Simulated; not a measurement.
# Ag3Er3Ge3, a composed functional: a self-consistent calculation at fixed positions

Program: an electronic-structure code (development build), plane waves with its own PAW datasets. The cell is strained, with displaced atoms. It was generated, and needn't be a real material.

## Input

Lengths are in Å, energies in eV and positions fractional. Keys for the starting density, mixing and convergence are left out.

```yaml
crystal:
  lattice:
    - [3.720075, 6.359235, -0.012176]
    - [-3.64139, 6.313807, 0.044269]
    - [-0.033345, 0.010946, 4.226458]
  atoms:
    - { symbol: Ag, position: [0.987284, 0.007514, 0.995839] }
    - { symbol: Ag, position: [0.348508, 0.302469, 0.507508] }
    - { symbol: Ag, position: [0.66727, 0.653961, 0.512022] }
    - { symbol: Er, position: [0.581644, 0.416065, 0.007682] }
    - { symbol: Er, position: [0.429114, 0.988012, 0.005511] }
    - { symbol: Er, position: [0.993557, 0.598451, 0.009034] }
    - { symbol: Ge, position: [0.238079, 0.776421, 0.502215] }
    - { symbol: Ge, position: [0.768476, 0.996947, 0.538735] }
    - { symbol: Ge, position: [0.992965, 0.251359, 0.474858] }
kpoints:
  mp_grid: { grid: [3, 3, 4], shift: [0.5, 0.0, 0.5] }
magnetization:
  spin_polarized: false
scf:
  occupations: { method: fermi_dirac, width: 0.0633 }
  lower_state_search: "off"
hamiltonian:
  pseudopotentials: { kind: paw }
  xc:
    exchange: { pbe: { weight: 1.0, kappa: 0.91, mu: 0.1902 } }
    correlation: lda
basis:
  ecutwfc: 420
```

## Result

- Free energy: -72209.8020 eV per cell, -8023.3113 eV per atom (its zero depends on the PAW datasets)
- Energy extrapolated to zero smearing: -72209.3407 eV per cell
- Valence electrons: 165
- k-points at the start of the run: 18
- Spin: not polarised

Electrons near each atom are the smooth valence density's integral over a sphere (radii in Å: Ag 1.40, Er 1.40, Ge 1.40). The spheres may overlap, only waves up to 11 Å⁻¹ are summed, and the values aren't ionic charges.

| Atom | Electrons |
|---|---|
| Ag 1 | 18.27 |
| Ag 2 | 18.20 |
| Ag 3 | 18.22 |
| Er 4 | 20.00 |
| Er 5 | 20.02 |
| Er 6 | 20.00 |
| Ge 7 | 12.84 |
| Ge 8 | 12.93 |
| Ge 9 | 12.87 |

Long-wave Fourier components of the smooth valence density, as its integral over the cell times exp(-iG·r), in electrons:

| h k l | d, Å | Re | Im |
|---|---|---|---|
| 1 0 0 | 6.399 | -1.50 | 4.79 |
| 1 1 0 | 6.336 | 0.19 | -0.93 |
| 0 1 0 | 6.330 | 3.15 | 0.13 |
| 0 0 1 | 4.226 | 3.12 | 0.96 |
| 2 1 0 | 3.683 | 14.0 | 13.1 |
| 1 -1 0 | 3.680 | 12.8 | -14.7 |
| 1 2 0 | 3.644 | 13.4 | -5.75 |
| 1 0 -1 | 3.544 | 6.87 | 3.57 |
| 0 1 1 | 3.541 | 1.80 | 6.34 |
| 1 1 1 | 3.524 | 1.55 | 4.17 |
| 1 0 1 | 3.509 | 1.74 | 0.26 |
| 1 1 -1 | 3.507 | 8.64 | 3.52 |
| 0 1 -1 | 3.489 | 5.59 | 0.32 |
| 2 0 0 | 3.200 | 24.7 | 4.97 |

This state isn't known to be the ground state.
